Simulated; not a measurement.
# CoN6C6H3, PBE: a self-consistent calculation at fixed positions

Program: an electronic-structure code (development build), plane waves with its own PAW datasets. The cell is strained, with displaced atoms. It was generated, and needn't be a real material.

## Input

Lengths are in Å, energies in eV and positions fractional. Keys for the starting density, mixing and convergence are left out.

```yaml
crystal:
  lattice:
    - [6.500853, 0.031184, 0.10557]
    - [-3.22342, 5.297685, -0.143413]
    - [0.094159, -0.093336, 5.817155]
  atoms:
    - { symbol: Co, position: [0.000562, 2.7e-05, 0.997544], spin: 3.0 }
    - { symbol: "N", position: [0.374925, 0.000441, 0.321689] }
    - { symbol: "N", position: [0.001442, 0.377996, 0.318376] }
    - { symbol: "N", position: [0.624163, 0.620834, 0.325405] }
    - { symbol: "N", position: [0.997654, 0.624278, 0.678012] }
    - { symbol: "N", position: [0.628491, 0.000288, 0.680017] }
    - { symbol: "N", position: [0.375438, 0.375251, 0.677591] }
    - { symbol: C, position: [0.239404, 0.001986, 0.192902] }
    - { symbol: C, position: [0.998695, 0.23323, 0.190438] }
    - { symbol: C, position: [0.762895, 0.760588, 0.196843] }
    - { symbol: C, position: [0.001078, 0.759126, 0.806349] }
    - { symbol: C, position: [0.762901, 0.998196, 0.807248] }
    - { symbol: C, position: [0.237697, 0.238535, 0.806462] }
    - { symbol: H, position: [0.504591, 0.001, 0.500346] }
    - { symbol: H, position: [0.001116, 0.499128, 0.501565] }
    - { symbol: H, position: [0.498476, 0.500344, 0.497307] }
kpoints:
  mp_grid: { grid: [3, 4, 3], shift: [0.5, 0.0, 0.0] }
magnetization:
  spin_polarized: true
scf:
  occupations: { method: gaussian, width: 0.0869 }
hamiltonian:
  pseudopotentials: { kind: paw }
  xc: pbe
basis:
  ecutwfc: 420
```

## Result

- Free energy: -8977.8475 eV per cell, -561.1155 eV per atom (its zero depends on the PAW datasets)
- Energy extrapolated to zero smearing: -8977.8475 eV per cell
- Valence electrons: 74
- k-points at the start of the run: 19
- Spin: collinear, with every site's spin moment under 0.01 μB

Electrons near each atom are the smooth valence density's integral over a sphere (radii in Å: Co 1.39, N 1.02, C 1.06, H 0.66). The spheres may overlap, only waves up to 11 Å⁻¹ are summed, and the values aren't ionic charges.

| Atom | Electrons |
|---|---|
| Co 1 | 18.51 |
| N 2 | 5.31 |
| N 3 | 5.48 |
| N 4 | 5.41 |
| N 5 | 5.60 |
| N 6 | 5.34 |
| N 7 | 5.42 |
| C 8 | 4.50 |
| C 9 | 4.83 |
| C 10 | 4.63 |
| C 11 | 5.00 |
| C 12 | 4.56 |
| C 13 | 4.70 |
| H 14 | 0.60 |
| H 15 | 0.72 |
| H 16 | 0.69 |

Long-wave Fourier components of the smooth valence density, as the integral over the cell of the density times exp(-iG·r), in electrons:

| h k l | d, Å | Re | Im |
|---|---|---|---|
| 0 0 1 | 5.812 | 8.44 | 0.26 |
| 1 0 0 | 5.570 | 18.6 | 0.03 |
| 1 -1 0 | 5.517 | 18.6 | -0.18 |
| 0 1 0 | 5.311 | 18.1 | -0.06 |
| 1 -1 1 | 4.095 | 18.3 | 0.36 |
| 1 0 1 | 4.043 | 18.6 | 0.11 |
| 1 0 -1 | 4.000 | 18.7 | -0.43 |
| 0 1 -1 | 3.987 | 18.8 | -0.41 |
| 1 -1 -1 | 3.914 | 18.2 | -0.17 |
| 0 1 1 | 3.857 | 18.3 | 0.06 |
| 2 -1 0 | 3.249 | -1.64 | -0.10 |
| 1 1 0 | 3.123 | -1.32 | 0.09 |
| 1 -2 0 | 3.095 | -1.28 | 0.33 |
| 0 0 2 | 2.906 | -8.23 | 0.41 |

This state isn't known to be the ground state.
